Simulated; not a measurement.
# Co4P4, r2SCAN: a self-consistent calculation at fixed positions

Program: an electronic-structure code (development build), plane waves with its own PAW datasets. The cell matches entry 9008928 of the Crystallography Open Database, at 1.042 times its volume per atom.

## Input

Lengths are in Å, energies in eV and positions fractional. Keys for the starting density, mixing and convergence are left out.

```yaml
crystal:
  lattice:
    - [5.675777, 0.0, 0.0]
    - [0.0, 5.145605, 0.0]
    - [0.0, 0.0, 3.325991]
  atoms:
    - { symbol: Co, position: [0.2, 0.005, 0.25] }
    - { symbol: Co, position: [0.8, 0.995, 0.75] }
    - { symbol: Co, position: [0.7, 0.495, 0.75] }
    - { symbol: Co, position: [0.3, 0.505, 0.25] }
    - { symbol: P, position: [0.57, 0.19, 0.25] }
    - { symbol: P, position: [0.43, 0.81, 0.75] }
    - { symbol: P, position: [0.07, 0.31, 0.75] }
    - { symbol: P, position: [0.93, 0.69, 0.25] }
kpoints:
  mp_grid: { grid: [3, 4, 5], shift: [0.0, 0.0, 0.5] }
magnetization:
  spin_polarized: false
scf:
  occupations: { method: cold, width: 0.0291 }
  lower_state_search: "off"
hamiltonian:
  pseudopotentials: { kind: paw }
  xc: r2scan
basis:
  ecutwfc: 500
```

## Result

- Free energy: -23566.4648 eV per cell, -2945.8081 eV per atom (its zero depends on the PAW datasets)
- Energy extrapolated to zero smearing: -23566.4645 eV per cell
- Valence electrons: 88
- k-points at the start of the run: 18
- Spin: not polarised

Electrons near each atom are the smooth valence density's integral over a sphere (radii in Å: Co 1.39, P 1.39). The spheres may overlap, only waves up to 11 Å⁻¹ are summed, and the values aren't ionic charges.

| Atom | Electrons |
|---|---|
| Co 1 | 17.31 |
| Co 2 | 17.31 |
| Co 3 | 17.31 |
| Co 4 | 17.31 |
| P 5 | 4.90 |
| P 6 | 4.90 |
| P 7 | 4.90 |
| P 8 | 4.90 |

Long-wave Fourier components of the smooth valence density, as its integral over the cell times exp(-iG·r), in electrons:

| h k l | d, Å | Re | Im |
|---|---|---|---|
| 1 1 0 | 3.812 | 13.8 | 0.00 |
| 1 -1 0 | 3.812 | 13.8 | 0.00 |
| 1 0 1 | 2.870 | -44.3 | 0.00 |
| 1 0 -1 | 2.870 | 44.3 | 0.00 |
| 2 0 0 | 2.838 | -35.9 | 0.00 |
| 0 2 0 | 2.573 | 42.9 | 0.00 |
| 1 1 1 | 2.506 | 3.12 | 0.00 |
| 1 1 -1 | 2.506 | -3.12 | 0.00 |
| 1 -1 1 | 2.506 | -3.12 | 0.00 |
| 1 -1 -1 | 2.506 | 3.12 | 0.00 |
| 2 1 0 | 2.485 | -3.70 | 0.00 |
| 2 -1 0 | 2.485 | 3.70 | 0.00 |
| 1 2 0 | 2.343 | -1.57 | 0.00 |
| 1 -2 0 | 2.343 | 1.57 | 0.00 |

This state isn't known to be the ground state.
